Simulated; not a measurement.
# Li4Tl2Mg2, r2SCAN: a self-consistent calculation at fixed positions

Program: an electronic-structure code (development build), plane waves with its own PAW datasets. The cell is strained, with displaced atoms. It was generated, and needn't be a real material.

## Input

Lengths are in Å, energies in eV and positions fractional. Keys for the starting density, mixing and convergence are left out.

```yaml
crystal:
  lattice:
    - [-3.371846, 6.743606, 3.331058]
    - [3.305576, -0.116612, 3.498013]
    - [3.288891, 3.38029, -0.099927]
  atoms:
    - { symbol: Li, position: [0.148972, 0.420581, 0.19187] }
    - { symbol: Li, position: [0.650473, 0.927887, 0.235986] }
    - { symbol: Li, position: [0.365788, 0.088721, 0.761105] }
    - { symbol: Li, position: [0.891302, 0.693014, 0.690188] }
    - { symbol: Tl, position: [0.278974, 0.712689, 0.474853] }
    - { symbol: Tl, position: [0.746273, 0.196983, 0.511302] }
    - { symbol: Mg, position: [0.991983, 0.990031, 0.987841] }
    - { symbol: Mg, position: [0.492398, 0.493901, 0.945689] }
kpoints:
  mp_grid: { grid: [3, 4, 5], shift: [0.5, 0.0, 0.0] }
magnetization:
  spin_polarized: false
scf:
  occupations: { method: cold, width: 0.0129 }
  lower_state_search: "off"
hamiltonian:
  pseudopotentials: { kind: paw }
  xc: r2scan
basis:
  ecutwfc: 500
```

## Result

- Free energy: -27591.5573 eV per cell, -3448.9447 eV per atom (its zero depends on the PAW datasets)
- Energy extrapolated to zero smearing: -27591.5572 eV per cell
- Valence electrons: 58
- k-points at the start of the run: 31
- Spin: not polarised

Electrons near each atom are the smooth valence density's integral over a sphere (radii in Å: Li 1.40, Tl 1.40, Mg 1.40). The spheres may overlap, only waves up to 11 Å⁻¹ are summed, and the values aren't ionic charges.

| Atom | Electrons |
|---|---|
| Li 1 | 2.70 |
| Li 2 | 2.83 |
| Li 3 | 2.72 |
| Li 4 | 2.71 |
| Tl 5 | 11.37 |
| Tl 6 | 11.38 |
| Mg 7 | 8.81 |
| Mg 8 | 8.82 |

Long-wave Fourier components of the smooth valence density, as its integral over the cell times exp(-iG·r), in electrons:

| h k l | d, Å | Re | Im |
|---|---|---|---|
| 1 0 0 | 7.780 | -2.08 | -0.09 |
| 0 1 0 | 4.253 | 2.04 | 1.29 |
| 1 0 1 | 4.146 | 0.42 | -2.94 |
| 1 -1 0 | 4.013 | -1.27 | 6.44 |
| 0 1 1 | 3.985 | 0.71 | -1.61 |
| 0 0 1 | 3.985 | -2.05 | 2.46 |
| 2 0 0 | 3.890 | -2.54 | 4.43 |
| 1 1 1 | 3.838 | -0.94 | 0.36 |
| 1 1 0 | 3.502 | 23.3 | 7.02 |
| 2 0 1 | 3.401 | 21.7 | 2.62 |
| 1 -1 -1 | 3.313 | 20.4 | -8.44 |
| 1 0 -1 | 3.150 | 2.68 | 0.40 |
| 2 -1 0 | 3.132 | 2.50 | -0.65 |
| 2 1 1 | 3.074 | 1.62 | -1.34 |

This state isn't known to be the ground state.
